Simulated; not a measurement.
# Se6Zr2, a composed functional: a self-consistent calculation at fixed positions

Program: an electronic-structure code (development build), plane waves with its own PAW datasets. The cell is strained, with displaced atoms. It was generated, and needn't be a real material.

## Input

Lengths are in Å, energies in eV and positions fractional. Keys for the starting density, mixing and convergence are left out.

```yaml
crystal:
  lattice:
    - [5.485738, 0.059735, 0.023163]
    - [0.041627, 3.831474, 0.03828]
    - [-1.210624, 0.081512, 9.520609]
  atoms:
    - { symbol: Se, position: [0.891521, 0.755095, 0.169538] }
    - { symbol: Se, position: [0.116372, 0.248435, 0.830784] }
    - { symbol: Se, position: [0.45135, 0.752253, 0.169673] }
    - { symbol: Se, position: [0.549257, 0.245535, 0.827948] }
    - { symbol: Zr, position: [0.728878, 0.246933, 0.342785] }
    - { symbol: Zr, position: [0.29057, 0.743938, 0.656791] }
    - { symbol: Se, position: [0.767128, 0.742862, 0.554542] }
    - { symbol: Se, position: [0.238506, 0.244686, 0.445729] }
kpoints:
  mp_grid: { grid: [4, 5, 2], shift: [0.0, 0.0, 0.5] }
magnetization:
  spin_polarized: false
scf:
  occupations: { method: fermi_dirac }
  lower_state_search: "off"
hamiltonian:
  pseudopotentials: { kind: paw }
  xc:
    exchange: { pbe: { weight: 1.0, kappa: 0.615, mu: 0.1704 } }
    correlation: lyp
basis:
  ecutwfc: 420
```

## Result

- Free energy: -40951.3742 eV per cell, -5118.9218 eV per atom (its zero depends on the PAW datasets)
- Energy extrapolated to zero smearing: -40951.3593 eV per cell
- Valence electrons: 120
- k-points at the start of the run: 20
- Spin: not polarised

Electrons near each atom are the smooth valence density's integral over a sphere (radii in Å: Se 1.40, Zr 1.40). The spheres may overlap, only waves up to 11 Å⁻¹ are summed, and the values aren't ionic charges.

| Atom | Electrons |
|---|---|
| Se 1 | 15.03 |
| Se 2 | 15.03 |
| Se 3 | 14.98 |
| Se 4 | 15.03 |
| Zr 5 | 9.89 |
| Zr 6 | 9.91 |
| Se 7 | 15.10 |
| Se 8 | 15.11 |

Long-wave Fourier components of the smooth valence density, as its integral over the cell times exp(-iG·r), in electrons:

| h k l | d, Å | Re | Im |
|---|---|---|---|
| 0 0 1 | 9.524 | -11.5 | 0.10 |
| 1 0 0 | 5.444 | -6.44 | -0.31 |
| 1 0 -1 | 4.997 | -16.4 | 0.84 |
| 0 0 2 | 4.762 | -14.6 | -0.26 |
| 1 0 1 | 4.495 | 10.0 | -1.45 |
| 0 1 0 | 3.830 | 0.75 | -0.01 |
| 1 0 -2 | 3.823 | -3.90 | -0.48 |
| 0 1 1 | 3.578 | 22.9 | -0.61 |
| 0 1 -1 | 3.530 | -21.5 | 0.86 |
| 1 0 2 | 3.385 | 15.1 | 0.32 |
| 0 0 3 | 3.175 | -44.1 | -0.35 |
| 1 1 0 | 3.169 | -18.3 | -0.33 |
| 1 -1 0 | 3.098 | 18.1 | -0.33 |
| 1 1 -1 | 3.057 | 13.0 | 1.46 |

This state isn't known to be the ground state.
